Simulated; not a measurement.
# PrSi2Au2, PBE: a self-consistent calculation at fixed positions

Program: an electronic-structure code (development build), plane waves with its own PAW datasets. The cell is strained, with displaced atoms. It was generated, and needn't be a real material.

## Input

Lengths are in Å, energies in eV and positions fractional. Keys for the starting density, mixing and convergence are left out.

```yaml
crystal:
  lattice:
    - [-0.035636, 4.309013, 0.107819]
    - [4.273008, -0.035636, -0.078429]
    - [2.211551, 2.009026, -5.101073]
  atoms:
    - { symbol: Pr, position: [0.0027, 0.993178, 0.997006] }
    - { symbol: Si, position: [0.362262, 0.374768, 0.208982] }
    - { symbol: Si, position: [0.582377, 0.630743, 0.775366] }
    - { symbol: Au, position: [0.745569, 0.21657, 0.508277] }
    - { symbol: Au, position: [0.228163, 0.784829, 0.483563] }
kpoints:
  mp_grid: { grid: [5, 5, 4], shift: [0.5, 0.0, 0.5] }
magnetization:
  spin_polarized: false
scf:
  occupations: { method: fermi_dirac }
  lower_state_search: "off"
hamiltonian:
  pseudopotentials: { kind: paw }
  xc: pbe
basis:
  ecutwfc: 420
```

## Result

- Free energy: -34506.8340 eV per cell, -6901.3668 eV per atom (its zero depends on the PAW datasets)
- Energy extrapolated to zero smearing: -34506.6100 eV per cell
- Valence electrons: 59
- k-points at the start of the run: 50
- Spin: not polarised

Electrons near each atom are the smooth valence density's integral over a sphere (radii in Å: Pr 1.40, Si 1.40, Au 1.40). The spheres may overlap, only waves up to 11 Å⁻¹ are summed, and the values aren't ionic charges.

| Atom | Electrons |
|---|---|
| Pr 1 | 10.41 |
| Si 2 | 3.70 |
| Si 3 | 3.72 |
| Au 4 | 18.06 |
| Au 5 | 18.07 |

Long-wave Fourier components of the smooth valence density, as its integral over the cell times exp(-iG·r), in electrons:

| h k l | d, Å | Re | Im |
|---|---|---|---|
| 0 0 1 | 5.109 | -21.2 | -0.58 |
| 1 0 0 | 4.039 | 6.37 | -0.57 |
| 0 1 1 | 3.991 | 0.52 | 0.29 |
| 1 0 1 | 3.898 | 0.98 | -1.07 |
| 0 1 0 | 3.891 | 10.9 | 0.35 |
| 1 -1 0 | 3.055 | -15.0 | -1.90 |
| 1 1 1 | 3.009 | -15.7 | -1.74 |
| 1 0 -1 | 2.738 | 6.04 | -0.07 |
| 0 1 2 | 2.711 | 6.43 | 0.47 |
| 1 -1 -1 | 2.695 | 25.8 | 0.97 |
| 0 1 -1 | 2.617 | -0.79 | 0.24 |
| 1 0 2 | 2.609 | 9.13 | 0.79 |
| 1 1 0 | 2.603 | 24.5 | 1.70 |
| 1 1 2 | 2.582 | 24.7 | 2.98 |

This state isn't known to be the ground state.
